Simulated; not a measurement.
# Lu2P2O8, PBE: a self-consistent calculation at fixed positions

Program: an electronic-structure code (development build), plane waves with its own PAW datasets. The cell is a slab in vacuum. It was generated, and needn't be a real material.

## Input

Lengths are in Å, energies in eV and positions fractional. Keys for the starting density, mixing and convergence are left out.

```yaml
crystal:
  lattice:
    - [5.642775, 0.0, 0.0]
    - [-1.550607, 5.435053, 0.0]
    - [0.0, 0.0, 15.577066]
  atoms:
    - { symbol: Lu, position: [0.691984, 0.807288, 0.039059] }
    - { symbol: Lu, position: [0.878122, 0.644854, 0.246813] }
    - { symbol: P, position: [0.076939, 0.402526, 0.102579] }
    - { symbol: P, position: [0.481308, 0.022523, 0.181139] }
    - { symbol: O, position: [0.324107, 0.51423, 0.059296] }
    - { symbol: O, position: [0.456311, 0.058261, 0.085106] }
    - { symbol: O, position: [0.985825, 0.160172, 0.064503] }
    - { symbol: O, position: [0.66228, 0.864125, 0.190756] }
    - { symbol: O, position: [0.225366, 0.912918, 0.221878] }
    - { symbol: O, position: [0.92085, 0.576155, 0.096775] }
    - { symbol: O, position: [0.593893, 0.267772, 0.223184] }
    - { symbol: O, position: [0.127186, 0.383712, 0.201845] }
kpoints:
  mp_grid: { grid: [4, 4, 1], shift: [0.5, 0.5, 0.0] }
magnetization:
  spin_polarized: false
scf:
  occupations: { method: fermi_dirac }
  lower_state_search: "off"
hamiltonian:
  pseudopotentials: { kind: paw }
  xc: pbe
basis:
  ecutwfc: 420
```

## Result

- Free energy: -35524.6627 eV per cell, -2960.3886 eV per atom (its zero depends on the PAW datasets)
- Energy extrapolated to zero smearing: -35524.6622 eV per cell
- Valence electrons: 108
- k-points at the start of the run: 8
- Spin: not polarised

Electrons near each atom are the smooth valence density's integral over a sphere (radii in Å: Lu 1.40, P 1.39, O 0.95). The spheres may overlap, only waves up to 11 Å⁻¹ are summed, and the values aren't ionic charges.

| Atom | Electrons |
|---|---|
| Lu 1 | 22.79 |
| Lu 2 | 22.86 |
| P 3 | 10.43 |
| P 4 | 10.02 |
| O 5 | 5.90 |
| O 6 | 5.89 |
| O 7 | 5.99 |
| O 8 | 5.94 |
| O 9 | 5.90 |
| O 10 | 5.98 |
| O 11 | 5.91 |
| O 12 | 5.81 |

Long-wave Fourier components of the smooth valence density, as its integral over the cell times exp(-iG·r), in electrons:

| h k l | d, Å | Re | Im |
|---|---|---|---|
| 0 0 1 | 15.577 | 57.3 | -71.8 |
| 0 0 2 | 7.788 | -11.3 | -49.4 |
| 0 1 0 | 5.435 | -3.70 | 28.3 |
| 1 0 0 | 5.426 | 7.15 | 27.5 |
| 0 0 3 | 5.192 | -1.93 | -0.82 |
| 0 1 1 | 5.132 | 21.3 | 21.7 |
| 0 1 -1 | 5.132 | -11.5 | 7.00 |
| 1 0 1 | 5.124 | 11.1 | 3.99 |
| 1 0 -1 | 5.124 | -19.9 | 25.6 |
| 1 -1 0 | 4.508 | 7.23 | -2.01 |
| 0 1 2 | 4.457 | 17.8 | -2.52 |
| 0 1 -2 | 4.457 | 6.53 | 2.69 |
| 1 0 2 | 4.452 | -8.57 | 2.72 |
| 1 0 -2 | 4.452 | -21.7 | 0.05 |

This state isn't known to be the ground state.
